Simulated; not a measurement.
# O8W2Cu2, PBEsol with spin-orbit coupling: a self-consistent calculation at fixed positions

Program: an electronic-structure code (development build), plane waves with its own PAW datasets. The cell is a known structure type with other elements put in, at an estimated volume. It was generated, and needn't be a real material.

## Input

Lengths are in Å, energies in eV and positions fractional. Keys for the starting density, mixing and convergence are left out.

```yaml
crystal:
  lattice:
    - [4.776354, 0.0, 0.0]
    - [-0.218841, 4.90801, 0.0]
    - [-0.926612, 0.065394, 5.839493]
  atoms:
    - { symbol: O, position: [0.7872, 0.5738, 0.3783] }
    - { symbol: O, position: [0.2128, 0.4262, 0.6217] }
    - { symbol: W, position: [0.03598, 0.25649, 0.32487] }
    - { symbol: W, position: [0.96402, 0.74351, 0.67513] }
    - { symbol: O, position: [0.2202, 0.953, 0.4055] }
    - { symbol: O, position: [0.7798, 0.047, 0.5945] }
    - { symbol: Cu, position: [0.48962, 0.24404, 0.84441] }
    - { symbol: Cu, position: [0.51038, 0.75596, 0.15559] }
    - { symbol: O, position: [0.2496, 0.4282, 0.1465] }
    - { symbol: O, position: [0.7504, 0.5718, 0.8535] }
    - { symbol: O, position: [0.7348, 0.1009, 0.1212] }
    - { symbol: O, position: [0.2652, 0.8991, 0.8788] }
kpoints:
  mp_grid: { grid: [4, 4, 3], shift: [0.0, 0.0, 0.5] }
magnetization:
  noncollinear: true
  spin_orbit: true
scf:
  occupations: { method: gaussian, width: 0.0346 }
hamiltonian:
  pseudopotentials: { kind: paw_fr }
  xc: pbesol
basis:
  ecutwfc: 420
```

## Result

- Free energy: -38225.0971 eV per cell, -3185.4248 eV per atom (its zero depends on the PAW datasets)
- Energy extrapolated to zero smearing: -38225.0959 eV per cell
- Valence electrons: 114
- k-points at the start of the run: 26
- Spin: spinor wavefunctions, with every site's spin moment under 0.01 μB

Electrons near each atom are the smooth valence density's integral over a sphere (radii in Å: O 0.95, W 1.40, Cu 1.40). The spheres may overlap, only waves up to 11 Å⁻¹ are summed, and the values aren't ionic charges.

| Atom | Electrons |
|---|---|
| O 1 | 5.73 |
| O 2 | 5.73 |
| W 3 | 13.69 |
| W 4 | 13.69 |
| O 5 | 5.73 |
| O 6 | 5.73 |
| Cu 7 | 18.81 |
| Cu 8 | 18.81 |
| O 9 | 5.75 |
| O 10 | 5.75 |
| O 11 | 5.72 |
| O 12 | 5.72 |

Long-wave Fourier components of the smooth valence density, as its integral over the cell times exp(-iG·r), in electrons:

| h k l | d, Å | Re | Im |
|---|---|---|---|
| 0 0 1 | 5.840 | 6.71 | 0.00 |
| 0 1 0 | 4.908 | 0.10 | 0.00 |
| 1 0 0 | 4.713 | -9.98 | 0.00 |
| 1 0 -1 | 3.984 | -28.0 | 0.00 |
| 0 1 1 | 3.778 | 7.46 | 0.00 |
| 0 1 -1 | 3.736 | -7.71 | 0.00 |
| 1 -1 0 | 3.474 | 2.86 | 0.00 |
| 1 0 1 | 3.416 | -29.2 | 0.00 |
| 1 1 0 | 3.330 | -8.27 | 0.00 |
| 1 -1 -1 | 3.161 | -41.0 | 0.00 |
| 1 1 -1 | 3.030 | 35.4 | 0.00 |
| 0 0 2 | 2.920 | -17.2 | 0.00 |
| 1 -1 1 | 2.836 | 31.7 | 0.00 |
| 1 1 1 | 2.773 | -30.2 | 0.00 |

A later search on this cell and these settings reached a state 16 meV per atom lower, so the state above isn't the ground state.
